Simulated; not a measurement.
# Gd3Al7I2, r2SCAN: a self-consistent calculation at fixed positions

Program: an electronic-structure code (development build), plane waves with its own PAW datasets. The cell is disordered. It was generated, and needn't be a real material.

## Input

Lengths are in Å, energies in eV and positions fractional. Keys for the starting density, mixing and convergence are left out.

```yaml
crystal:
  lattice:
    - [7.343, 0.95617, -0.318886]
    - [0.903499, 6.537028, -0.37475]
    - [0.387358, 0.44435, 6.466366]
  atoms:
    - { symbol: Gd, position: [0.022258, 0.972735, 0.747335] }
    - { symbol: Gd, position: [0.668281, 0.185742, 0.130514] }
    - { symbol: Gd, position: [0.050762, 0.427806, 0.117725] }
    - { symbol: Al, position: [0.419966, 0.018964, 0.83244] }
    - { symbol: Al, position: [0.377931, 0.252649, 0.493976] }
    - { symbol: Al, position: [0.666545, 0.709363, 0.286072] }
    - { symbol: Al, position: [0.376587, 0.685805, 0.525694] }
    - { symbol: Al, position: [0.690017, 0.360123, 0.570091] }
    - { symbol: Al, position: [0.301136, 0.982568, 0.235322] }
    - { symbol: Al, position: [0.056703, 0.521244, 0.587065] }
    - { symbol: I, position: [0.731805, 0.684651, 0.808979] }
    - { symbol: I, position: [0.38927, 0.632127, 0.989159] }
kpoints:
  mp_grid: { grid: [3, 3, 3], shift: [0.5, 0.0, 0.0] }
magnetization:
  spin_polarized: false
scf:
  occupations: { method: fermi_dirac, width: 0.0969 }
  lower_state_search: standard
hamiltonian:
  pseudopotentials: { kind: paw }
  xc: r2scan
basis:
  ecutwfc: 500
```

## Result

- Free energy: -46851.5284 eV per cell, -3904.2940 eV per atom (its zero depends on the PAW datasets)
- Energy extrapolated to zero smearing: -46851.3419 eV per cell
- Valence electrons: 109
- k-points at the start of the run: 14
- Spin: not polarised

Electrons near each atom are the smooth valence density's integral over a sphere (radii in Å: Gd 1.40, Al 1.40, I 1.40). The spheres may overlap, only waves up to 11 Å⁻¹ are summed, and the values aren't ionic charges.

| Atom | Electrons |
|---|---|
| Gd 1 | 15.83 |
| Gd 2 | 15.85 |
| Gd 3 | 15.83 |
| Al 4 | 2.07 |
| Al 5 | 2.08 |
| Al 6 | 1.95 |
| Al 7 | 2.06 |
| Al 8 | 2.01 |
| Al 9 | 2.04 |
| Al 10 | 1.98 |
| I 11 | 15.25 |
| I 12 | 15.26 |

Long-wave Fourier components of the smooth valence density, as its integral over the cell times exp(-iG·r), in electrons:

| h k l | d, Å | Re | Im |
|---|---|---|---|
| 1 0 0 | 7.144 | 3.90 | 8.82 |
| 0 0 1 | 6.491 | 34.8 | 8.41 |
| 0 1 0 | 6.372 | -9.06 | 6.47 |
| 1 1 0 | 5.541 | 8.01 | -1.63 |
| 1 0 1 | 4.854 | -8.60 | 10.3 |
| 1 0 -1 | 4.755 | -1.43 | -6.44 |
| 0 1 1 | 4.577 | -38.5 | 12.9 |
| 0 1 -1 | 4.517 | 12.9 | -9.75 |
| 1 1 1 | 4.272 | 13.5 | 8.27 |
| 1 -1 0 | 4.231 | 0.75 | 10.4 |
| 1 1 -1 | 4.158 | -7.04 | -6.11 |
| 2 0 0 | 3.572 | 5.21 | -11.0 |
| 1 -1 1 | 3.550 | 0.71 | 49.7 |
| 2 1 0 | 3.542 | -14.5 | -10.8 |

This state isn't known to be the ground state.
